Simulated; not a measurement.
# O4Se3ClIn4, a composed functional: a self-consistent calculation at fixed positions

Program: an electronic-structure code (development build), plane waves with its own PAW datasets. The cell is a crystal's, with a point defect. It was generated, and needn't be a real material.

## Input

Lengths are in Å, energies in eV and positions fractional. Keys for the starting density, mixing and convergence are left out.

```yaml
crystal:
  lattice:
    - [-4.629602, -0.065835, 3.638754]
    - [4.8023, -0.000962, 3.843764]
    - [0.12589, 5.48341, 3.692929]
  atoms:
    - { symbol: O, position: [0.743794, 0.998401, 0.528072] }
    - { symbol: O, position: [0.007762, 0.24456, 0.989368] }
    - { symbol: O, position: [0.26879, 0.019172, 0.459038] }
    - { symbol: O, position: [0.001041, 0.74184, 0.018691] }
    - { symbol: Se, position: [0.516309, 0.522153, 0.975032] }
    - { symbol: Se, position: [0.004212, 0.524932, 0.48537] }
    - { symbol: Se, position: [0.483623, 0.472929, 0.511054] }
    - { symbol: Cl, position: [0.484068, 0.985105, 0.004113] }
    - { symbol: In, position: [0.682075, 0.343089, 0.232009] }
    - { symbol: In, position: [0.076633, 0.935004, 0.245777] }
    - { symbol: In, position: [0.316414, 0.666895, 0.764698] }
    - { symbol: In, position: [0.90648, 0.079518, 0.754932] }
kpoints:
  mp_grid: { grid: [4, 4, 3], shift: [0.0, 0.5, 0.5] }
magnetization:
  spin_polarized: false
scf:
  occupations: { method: methfessel_paxton, width: 0.1258 }
  lower_state_search: "off"
hamiltonian:
  pseudopotentials: { kind: paw }
  xc: { exchange: r2scan, correlation: pbe }
total_charge: 1
basis:
  ecutwfc: 500
```

## Result

- Free energy: -42240.9494 eV per cell, -3520.0791 eV per atom (its zero depends on the PAW datasets)
- Energy extrapolated to zero smearing: -42240.9514 eV per cell
- Valence electrons: 130
- k-points at the start of the run: 24
- Spin: not polarised

Electrons near each atom are the smooth valence density's integral over a sphere (radii in Å: O 0.95, Se 1.40, Cl 1.28, In 1.40). The spheres may overlap, only waves up to 11 Å⁻¹ are summed, and the values aren't ionic charges.

| Atom | Electrons |
|---|---|
| O 1 | 5.56 |
| O 2 | 5.59 |
| O 3 | 5.55 |
| O 4 | 5.58 |
| Se 5 | 15.33 |
| Se 6 | 15.12 |
| Se 7 | 15.06 |
| Cl 8 | 6.45 |
| In 9 | 11.52 |
| In 10 | 11.57 |
| In 11 | 11.56 |
| In 12 | 11.41 |

Long-wave Fourier components of the smooth valence density, as its integral over the cell times exp(-iG·r), in electrons:

| h k l | d, Å | Re | Im |
|---|---|---|---|
| 0 0 1 | 5.516 | -5.39 | 1.02 |
| 0 1 0 | 5.275 | -16.7 | 1.14 |
| 0 1 1 | 5.252 | 0.16 | 0.73 |
| 1 0 0 | 5.135 | 0.31 | -0.29 |
| 1 0 1 | 5.040 | -1.86 | -2.42 |
| 1 -1 0 | 4.712 | 7.93 | -1.55 |
| 1 1 1 | 3.738 | 6.51 | -5.35 |
| 1 -1 -1 | 3.609 | 38.6 | 0.57 |
| 1 -1 1 | 3.557 | -24.3 | 4.59 |
| 0 1 -1 | 3.141 | 10.5 | 4.16 |
| 1 0 -1 | 3.128 | -9.09 | 5.91 |
| 0 1 2 | 3.126 | -27.4 | -1.61 |
| 1 1 0 | 3.121 | 36.1 | 1.46 |
| 1 1 2 | 3.069 | -19.1 | 1.74 |

This state isn't known to be the ground state.
